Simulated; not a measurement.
# SbCl6Rb2, PBE: a self-consistent calculation at fixed positions

Program: an electronic-structure code (development build), plane waves with its own PAW datasets. The cell is strained, with displaced atoms. It was generated, and needn't be a real material.

## Input

Lengths are in Å, energies in eV and positions fractional. Keys for the starting density, mixing and convergence are left out.

```yaml
crystal:
  lattice:
    - [-0.207007, 5.044281, 5.177046]
    - [4.748141, -0.091041, 5.06108]
    - [4.774836, 4.955011, -0.117736]
  atoms:
    - { symbol: Sb, position: [0.982801, 0.996604, 0.004148] }
    - { symbol: Cl, position: [0.76094, 0.261473, 0.235779] }
    - { symbol: Cl, position: [0.230793, 0.776158, 0.227043] }
    - { symbol: Cl, position: [0.237654, 0.786418, 0.764661] }
    - { symbol: Cl, position: [0.750062, 0.237351, 0.754334] }
    - { symbol: Cl, position: [0.229684, 0.221485, 0.76807] }
    - { symbol: Cl, position: [0.730965, 0.759047, 0.253793] }
    - { symbol: Rb, position: [0.247194, 0.241328, 0.266275] }
    - { symbol: Rb, position: [0.758334, 0.759487, 0.719629] }
kpoints:
  mp_grid: { grid: [3, 3, 3], shift: [0.0, 0.0, 0.5] }
magnetization:
  spin_polarized: false
scf:
  occupations: { method: fermi_dirac }
  lower_state_search: "off"
hamiltonian:
  pseudopotentials: { kind: paw }
  xc: pbe
basis:
  ecutwfc: 420
```

## Result

- Free energy: -19507.0962 eV per cell, -2167.4551 eV per atom (its zero depends on the PAW datasets)
- Energy extrapolated to zero smearing: -19507.0511 eV per cell
- Valence electrons: 75
- k-points at the start of the run: 14
- Spin: not polarised

Electrons near each atom are the smooth valence density's integral over a sphere (radii in Å: Sb 1.40, Cl 1.28, Rb 1.40). The spheres may overlap, only waves up to 11 Å⁻¹ are summed, and the values aren't ionic charges.

| Atom | Electrons |
|---|---|
| Sb 1 | 13.35 |
| Cl 2 | 6.25 |
| Cl 3 | 6.27 |
| Cl 4 | 6.36 |
| Cl 5 | 6.24 |
| Cl 6 | 6.26 |
| Cl 7 | 6.21 |
| Rb 8 | 7.44 |
| Rb 9 | 7.44 |

Long-wave Fourier components of the smooth valence density, as its integral over the cell times exp(-iG·r), in electrons:

| h k l | d, Å | Re | Im |
|---|---|---|---|
| 1 0 0 | 5.963 | 14.6 | 1.44 |
| 0 0 1 | 5.818 | 13.0 | -0.43 |
| 0 1 0 | 5.782 | 16.9 | 0.08 |
| 1 1 1 | 5.638 | 15.3 | 1.20 |
| 1 1 0 | 5.174 | 10.0 | -1.67 |
| 1 0 1 | 5.043 | 10.1 | -0.02 |
| 0 1 1 | 4.859 | 10.1 | 1.11 |
| 1 0 -1 | 3.627 | 11.4 | -0.99 |
| 0 1 -1 | 3.614 | 11.4 | -1.54 |
| 2 1 1 | 3.608 | 11.4 | -2.32 |
| 1 -1 0 | 3.564 | 11.6 | -0.93 |
| 1 2 1 | 3.462 | 11.7 | 2.69 |
| 1 1 2 | 3.437 | 11.1 | 1.88 |
| 2 1 0 | 3.146 | 7.32 | 1.78 |

This state isn't known to be the ground state.
